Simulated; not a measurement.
# Co2Cu8P6, a composed functional: a self-consistent calculation at fixed positions

Program: an electronic-structure code (development build), plane waves with its own PAW datasets. The cell is a known structure type with other elements put in, at an estimated volume. It was generated, and needn't be a real material.

## Input

Lengths are in Å, energies in eV and positions fractional. Keys for the starting density, mixing and convergence are left out.

```yaml
crystal:
  lattice:
    - [5.494301, 0.0, 0.0]
    - [0.0, 5.494301, 0.0]
    - [0.0, 0.0, 6.979768]
  atoms:
    - { symbol: Co, position: [0.25, 0.25, 0.02013] }
    - { symbol: Co, position: [0.75, 0.75, 0.97987] }
    - { symbol: Cu, position: [0.48269, 0.01731, 0.67259] }
    - { symbol: Cu, position: [0.48269, 0.48269, 0.67259] }
    - { symbol: Cu, position: [0.01731, 0.48269, 0.67259] }
    - { symbol: Cu, position: [0.01731, 0.01731, 0.67259] }
    - { symbol: Cu, position: [0.98269, 0.98269, 0.32741] }
    - { symbol: Cu, position: [0.98269, 0.51731, 0.32741] }
    - { symbol: Cu, position: [0.51731, 0.51731, 0.32741] }
    - { symbol: Cu, position: [0.51731, 0.98269, 0.32741] }
    - { symbol: P, position: [0.75, 0.25, 0.8466] }
    - { symbol: P, position: [0.25, 0.75, 0.8466] }
    - { symbol: P, position: [0.25, 0.75, 0.1534] }
    - { symbol: P, position: [0.75, 0.25, 0.1534] }
    - { symbol: P, position: [0.25, 0.25, 0.4756] }
    - { symbol: P, position: [0.75, 0.75, 0.5244] }
kpoints:
  mp_grid: { grid: [4, 4, 3], shift: [0.0, 0.0, 0.0] }
magnetization:
  spin_polarized: false
scf:
  occupations: { method: fermi_dirac, width: 0.0198 }
  lower_state_search: "off"
hamiltonian:
  pseudopotentials: { kind: paw }
  xc:
    exchange: { pbe: { weight: 1.0, kappa: 0.824, mu: 0.2017 } }
    correlation: { pbe: { weight: 1.0, beta: 0.0433 } }
basis:
  ecutwfc: 420
```

## Result

- Free energy: -67770.6512 eV per cell, -4235.6657 eV per atom (its zero depends on the PAW datasets)
- Energy extrapolated to zero smearing: -67770.6413 eV per cell
- Valence electrons: 216
- k-points at the start of the run: 12
- Spin: not polarised

Electrons near each atom are the smooth valence density's integral over a sphere (radii in Å: Co 1.39, Cu 1.40, P 1.39). The spheres may overlap, only waves up to 11 Å⁻¹ are summed, and the values aren't ionic charges.

| Atom | Electrons |
|---|---|
| Co 1 | 16.12 |
| Co 2 | 16.12 |
| Cu 3 | 19.13 |
| Cu 4 | 19.13 |
| Cu 5 | 19.13 |
| Cu 6 | 19.13 |
| Cu 7 | 19.13 |
| Cu 8 | 19.13 |
| Cu 9 | 19.13 |
| Cu 10 | 19.13 |
| P 11 | 4.93 |
| P 12 | 4.93 |
| P 13 | 4.93 |
| P 14 | 4.93 |
| P 15 | 5.20 |
| P 16 | 5.20 |

Long-wave Fourier components of the smooth valence density, as its integral over the cell times exp(-iG·r), in electrons:

| h k l | d, Å | Re | Im |
|---|---|---|---|
| 0 0 1 | 6.980 | -34.2 | 0.00 |
| 0 1 1 | 4.317 | 8.07 | 0.00 |
| 0 1 -1 | 4.317 | -8.07 | 0.00 |
| 1 0 1 | 4.317 | 8.07 | 0.00 |
| 1 0 -1 | 4.317 | -8.07 | 0.00 |
| 1 1 0 | 3.885 | -24.3 | 0.00 |
| 1 -1 0 | 3.885 | 24.3 | 0.00 |
| 0 0 2 | 3.490 | -42.2 | 0.00 |
| 1 1 1 | 3.395 | -16.3 | 0.00 |
| 1 1 -1 | 3.395 | -16.3 | 0.00 |
| 1 -1 1 | 3.395 | 16.3 | 0.00 |
| 1 -1 -1 | 3.395 | 16.3 | 0.00 |
| 0 1 2 | 2.946 | -15.6 | 0.00 |
| 0 1 -2 | 2.946 | 15.6 | 0.00 |

This state isn't known to be the ground state.
